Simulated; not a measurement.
# Nd2Hg6Zn, PBE: a self-consistent calculation at fixed positions

Program: an electronic-structure code (development build), plane waves with its own PAW datasets. The cell is a crystal's, with a point defect. It was generated, and needn't be a real material.

## Input

Lengths are in Å, energies in eV and positions fractional. Keys for the starting density, mixing and convergence are left out.

```yaml
crystal:
  lattice:
    - [9.236847, 0.033111, -0.024594]
    - [0.016556, 4.635522, -0.021096]
    - [-0.012297, -0.021096, 4.666585]
  atoms:
    - { symbol: Nd, position: [0.996527, 0.007497, 0.011016] }
    - { symbol: Nd, position: [0.501107, 0.993515, 0.012295] }
    - { symbol: Hg, position: [0.005134, 0.485269, 0.493652] }
    - { symbol: Hg, position: [0.502128, 0.493843, 0.514184] }
    - { symbol: Hg, position: [0.248305, 0.007539, 0.499826] }
    - { symbol: Hg, position: [0.746714, 0.016097, 0.509951] }
    - { symbol: Hg, position: [0.243307, 0.504452, 0.015742] }
    - { symbol: Hg, position: [0.748446, 0.490033, 0.001531] }
    - { symbol: Zn, position: [0.259977, 0.46372, 0.45826] }
kpoints:
  mp_grid: { grid: [2, 4, 4], shift: [0.5, 0.5, 0.5] }
magnetization:
  spin_polarized: false
scf:
  occupations: { method: fermi_dirac }
  lower_state_search: "off"
hamiltonian:
  pseudopotentials: { kind: paw }
  xc: pbe
basis:
  ecutwfc: 420
```

## Result

- Free energy: -100856.4083 eV per cell, -11206.2676 eV per atom (its zero depends on the PAW datasets)
- Energy extrapolated to zero smearing: -100855.7026 eV per cell
- Valence electrons: 160
- k-points at the start of the run: 16
- Spin: not polarised

Electrons near each atom are the smooth valence density's integral over a sphere (radii in Å: Nd 1.40, Hg 1.40, Zn 1.40). The spheres may overlap, only waves up to 11 Å⁻¹ are summed, and the values aren't ionic charges.

| Atom | Electrons |
|---|---|
| Nd 1 | 11.51 |
| Nd 2 | 11.51 |
| Hg 3 | 18.72 |
| Hg 4 | 18.77 |
| Hg 5 | 18.97 |
| Hg 6 | 18.60 |
| Hg 7 | 19.00 |
| Hg 8 | 18.60 |
| Zn 9 | 13.08 |

Long-wave Fourier components of the smooth valence density, as its integral over the cell times exp(-iG·r), in electrons:

| h k l | d, Å | Re | Im |
|---|---|---|---|
| 1 0 0 | 9.237 | -0.30 | -11.3 |
| 0 0 1 | 4.666 | -22.7 | -4.05 |
| 0 1 0 | 4.635 | -22.7 | -7.45 |
| 2 0 0 | 4.618 | -22.9 | -2.59 |
| 1 0 -1 | 4.174 | 6.13 | 11.9 |
| 1 0 1 | 4.156 | -3.72 | 8.22 |
| 1 1 0 | 4.155 | -0.03 | 8.53 |
| 1 -1 0 | 4.131 | 0.03 | 11.4 |
| 0 1 -1 | 3.304 | -3.60 | 2.37 |
| 2 0 -1 | 3.291 | -3.97 | -2.71 |
| 2 1 0 | 3.283 | -3.59 | 3.52 |
| 2 0 1 | 3.274 | -3.54 | 2.31 |
| 0 1 1 | 3.274 | -4.45 | 7.95 |
| 2 -1 0 | 3.260 | -3.85 | -1.74 |

This state isn't known to be the ground state.
